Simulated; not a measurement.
# Mg2Mo2N4, PBE: a self-consistent calculation at fixed positions

Program: an electronic-structure code (development build), plane waves with its own PAW datasets. The cell matches entry 7208132 of the Crystallography Open Database, at 1.042 times its volume per atom.

## Input

Lengths are in Å, energies in eV and positions fractional. Keys for the starting density, mixing and convergence are left out.

```yaml
crystal:
  lattice:
    - [2.951193, 0.0, 0.0]
    - [-1.475592, 2.555813, 0.0]
    - [0.0, 0.0, 10.69666]
  atoms:
    - { symbol: Mg, position: [0.0, 0.0, 0.0] }
    - { symbol: Mg, position: [0.0, 0.0, 0.5] }
    - { symbol: Mo, position: [0.33333, 0.66667, 0.75], spin: 2, spin_axis: [0.23792, -0.91493, 0.32604] }
    - { symbol: Mo, position: [0.66666, 0.33333, 0.25], spin: 2, spin_axis: [-0.80687, 0.45527, 0.37642] }
    - { symbol: "N", position: [0.33333, 0.66667, 0.1384] }
    - { symbol: "N", position: [0.66666, 0.33333, 0.6384] }
    - { symbol: "N", position: [0.33333, 0.66667, 0.3616] }
    - { symbol: "N", position: [0.66667, 0.33334, 0.8616] }
kpoints:
  mp_grid: { grid: [7, 7, 2], shift: [0.0, 0.0, 0.5] }
magnetization:
  noncollinear: true
  spin_orbit: false
scf:
  occupations: { method: fermi_dirac }
hamiltonian:
  pseudopotentials: { kind: paw }
  xc: pbe
basis:
  ecutwfc: 420
```

## Result

- Free energy: -15302.0708 eV per cell, -1912.7589 eV per atom (its zero depends on the PAW datasets)
- Energy extrapolated to zero smearing: -15302.0655 eV per cell
- Valence electrons: 68
- k-points at the start of the run: 8
- Spin: spinor wavefunctions, with every site's spin moment under 0.01 μB

Electrons near each atom are the smooth valence density's integral over a sphere (radii in Å: Mg 1.40, Mo 1.40, N 1.02). The spheres may overlap, only waves up to 11 Å⁻¹ are summed, and the values aren't ionic charges.

| Atom | Electrons |
|---|---|
| Mg 1 | 9.38 |
| Mg 2 | 9.38 |
| Mo 3 | 13.36 |
| Mo 4 | 13.36 |
| N 5 | 5.05 |
| N 6 | 5.05 |
| N 7 | 5.05 |
| N 8 | 5.05 |

Long-wave Fourier components of the smooth valence density, as its integral over the cell times exp(-iG·r), in electrons:

| h k l | d, Å | Re | Im |
|---|---|---|---|
| 0 0 2 | 5.348 | -8.24 | 0.00 |
| 0 0 4 | 2.674 | 15.2 | 0.00 |
| 1 0 0 | 2.556 | 0.86 | 0.00 |
| 0 1 0 | 2.556 | 0.86 | 0.00 |
| 1 -1 0 | 2.556 | 0.86 | 0.00 |
| 1 0 1 | 2.486 | 3.05 | 0.00 |
| 1 0 -1 | 2.486 | -3.05 | 0.00 |
| 0 1 1 | 2.486 | -3.05 | 0.00 |
| 0 1 -1 | 2.486 | 3.05 | 0.00 |
| 1 -1 1 | 2.486 | -3.05 | 0.00 |
| 1 -1 -1 | 2.486 | 3.05 | 0.00 |
| 1 0 2 | 2.306 | 18.8 | 0.00 |
| 1 0 -2 | 2.306 | 18.8 | 0.00 |
| 1 -1 2 | 2.306 | 18.8 | 0.00 |

This state isn't known to be the ground state.
